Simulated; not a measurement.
# CaGa2B2, RPBE: a self-consistent calculation at fixed positions

Program: an electronic-structure code (development build), plane waves with its own PAW datasets. The cell is a known structure type with other elements put in, then strained and with its atoms displaced. It was generated, and needn't be a real material.

## Input

Lengths are in Å, energies in eV and positions fractional. Keys for the starting density, mixing and convergence are left out.

```yaml
crystal:
  lattice:
    - [2.074731, 3.441766, 0.002254]
    - [-1.90071, 3.341295, -0.076055]
    - [0.135477, -0.073714, 6.783336]
  atoms:
    - { symbol: Ca, position: [0.97306, 0.99985, 0.015076] }
    - { symbol: Ga, position: [0.273541, 0.359795, 0.623008] }
    - { symbol: Ga, position: [0.678889, 0.680946, 0.367322] }
    - { symbol: B, position: [0.283414, 0.397892, 0.268149] }
    - { symbol: B, position: [0.668709, 0.634969, 0.743323] }
kpoints:
  mp_grid: { grid: [5, 5, 3], shift: [0.5, 0.0, 0.0] }
magnetization:
  spin_polarized: false
scf:
  occupations: { method: fermi_dirac }
  lower_state_search: "off"
hamiltonian:
  pseudopotentials: { kind: paw }
  xc: rpbe
basis:
  ecutwfc: 420
```

## Result

- Free energy: -9710.7976 eV per cell, -1942.1595 eV per atom (its zero depends on the PAW datasets)
- Energy extrapolated to zero smearing: -9710.7474 eV per cell
- Valence electrons: 42
- k-points at the start of the run: 38
- Spin: not polarised

Electrons near each atom are the smooth valence density's integral over a sphere (radii in Å: Ca 1.40, Ga 1.40, B 1.15). The spheres may overlap, only waves up to 11 Å⁻¹ are summed, and the values aren't ionic charges.

| Atom | Electrons |
|---|---|
| Ca 1 | 8.42 |
| Ga 2 | 11.96 |
| Ga 3 | 11.99 |
| B 4 | 2.50 |
| B 5 | 2.40 |

Long-wave Fourier components of the smooth valence density, as its integral over the cell times exp(-iG·r), in electrons:

| h k l | d, Å | Re | Im |
|---|---|---|---|
| 0 0 1 | 6.778 | -8.33 | -1.31 |
| 1 0 0 | 3.504 | -0.64 | 0.01 |
| 0 0 2 | 3.389 | 2.08 | -0.97 |
| 1 1 0 | 3.388 | -7.74 | 0.75 |
| 0 1 0 | 3.350 | -6.40 | 1.55 |
| 1 0 1 | 3.143 | 19.4 | 3.10 |
| 1 0 -1 | 3.083 | -0.65 | 0.93 |
| 0 1 -1 | 3.059 | 3.35 | 1.09 |
| 1 1 -1 | 3.059 | 21.2 | 1.10 |
| 1 1 1 | 3.002 | 6.52 | 0.38 |
| 0 1 1 | 2.950 | 21.3 | -1.98 |
| 1 0 2 | 2.466 | -9.41 | -3.20 |
| 0 1 -2 | 2.439 | 19.2 | -1.75 |
| 1 1 -2 | 2.424 | -6.57 | 2.16 |

This state isn't known to be the ground state.
